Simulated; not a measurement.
# SnH6K2P6, PBE: a self-consistent calculation at fixed positions

Program: an electronic-structure code (development build), plane waves with its own PAW datasets. The cell is a known structure type with other elements put in, then strained and with its atoms displaced. It was generated, and needn't be a real material.

## Input

Lengths are in Å, energies in eV and positions fractional. Keys for the starting density, mixing and convergence are left out.

```yaml
crystal:
  lattice:
    - [3.787829, 2.287097, 4.563756]
    - [-3.583421, 2.031595, 4.52019]
    - [-0.119067, -4.115939, 4.452331]
  atoms:
    - { symbol: Sn, position: [0.002761, 0.001465, 0.000273] }
    - { symbol: H, position: [0.228259, 0.350014, 0.797973] }
    - { symbol: H, position: [0.778682, 0.238934, 0.36812] }
    - { symbol: H, position: [0.345173, 0.797041, 0.239634] }
    - { symbol: H, position: [0.772958, 0.620468, 0.200766] }
    - { symbol: H, position: [0.207364, 0.768229, 0.628886] }
    - { symbol: H, position: [0.656094, 0.188552, 0.761618] }
    - { symbol: K, position: [0.285439, 0.282823, 0.294709] }
    - { symbol: K, position: [0.713713, 0.71324, 0.700821] }
    - { symbol: P, position: [0.296142, 0.177975, 0.801922] }
    - { symbol: P, position: [0.784483, 0.294955, 0.175334] }
    - { symbol: P, position: [0.172803, 0.809235, 0.275335] }
    - { symbol: P, position: [0.704442, 0.803954, 0.193425] }
    - { symbol: P, position: [0.2066, 0.6869, 0.831458] }
    - { symbol: P, position: [0.807629, 0.214911, 0.709721] }
kpoints:
  mp_grid: { grid: [3, 3, 3], shift: [0.0, 0.5, 0.5] }
magnetization:
  spin_polarized: false
scf:
  occupations: { method: fermi_dirac }
  lower_state_search: "off"
hamiltonian:
  pseudopotentials: { kind: paw }
  xc: pbe
basis:
  ecutwfc: 420
```

## Result

- Free energy: -13699.5396 eV per cell, -913.3026 eV per atom (its zero depends on the PAW datasets)
- Energy extrapolated to zero smearing: -13699.4244 eV per cell
- Valence electrons: 68
- k-points at the start of the run: 14
- Spin: not polarised

Electrons near each atom are the smooth valence density's integral over a sphere (radii in Å: Sn 1.40, H 0.66, K 1.40, P 1.39). The spheres may overlap, only waves up to 11 Å⁻¹ are summed, and the values aren't ionic charges.

| Atom | Electrons |
|---|---|
| Sn 1 | 13.49 |
| H 2 | 1.15 |
| H 3 | 1.05 |
| H 4 | 1.11 |
| H 5 | 1.09 |
| H 6 | 0.98 |
| H 7 | 1.19 |
| K 8 | 7.92 |
| K 9 | 7.93 |
| P 10 | 5.21 |
| P 11 | 5.12 |
| P 12 | 5.48 |
| P 13 | 5.06 |
| P 14 | 4.99 |
| P 15 | 5.27 |

Long-wave Fourier components of the smooth valence density, as its integral over the cell times exp(-iG·r), in electrons:

| h k l | d, Å | Re | Im |
|---|---|---|---|
| 1 0 0 | 5.950 | 11.0 | 0.07 |
| 0 0 1 | 5.622 | 11.4 | -0.18 |
| 0 1 0 | 5.617 | 10.6 | -0.38 |
| 1 1 0 | 4.663 | 5.13 | -0.52 |
| 0 1 1 | 4.648 | 5.96 | -0.21 |
| 1 0 1 | 4.543 | 5.23 | -0.95 |
| 1 1 1 | 4.511 | 13.3 | -0.41 |
| 1 0 -1 | 3.744 | 15.1 | -0.35 |
| 1 -1 0 | 3.679 | 14.4 | -0.97 |
| 0 1 -1 | 3.527 | 13.7 | 0.36 |
| 1 -1 -1 | 3.163 | 7.22 | 0.32 |
| 1 1 -1 | 3.070 | 7.89 | 0.28 |
| 2 1 1 | 3.036 | 9.93 | -0.50 |
| 1 -1 1 | 2.999 | 5.16 | -0.25 |

This state isn't known to be the ground state.
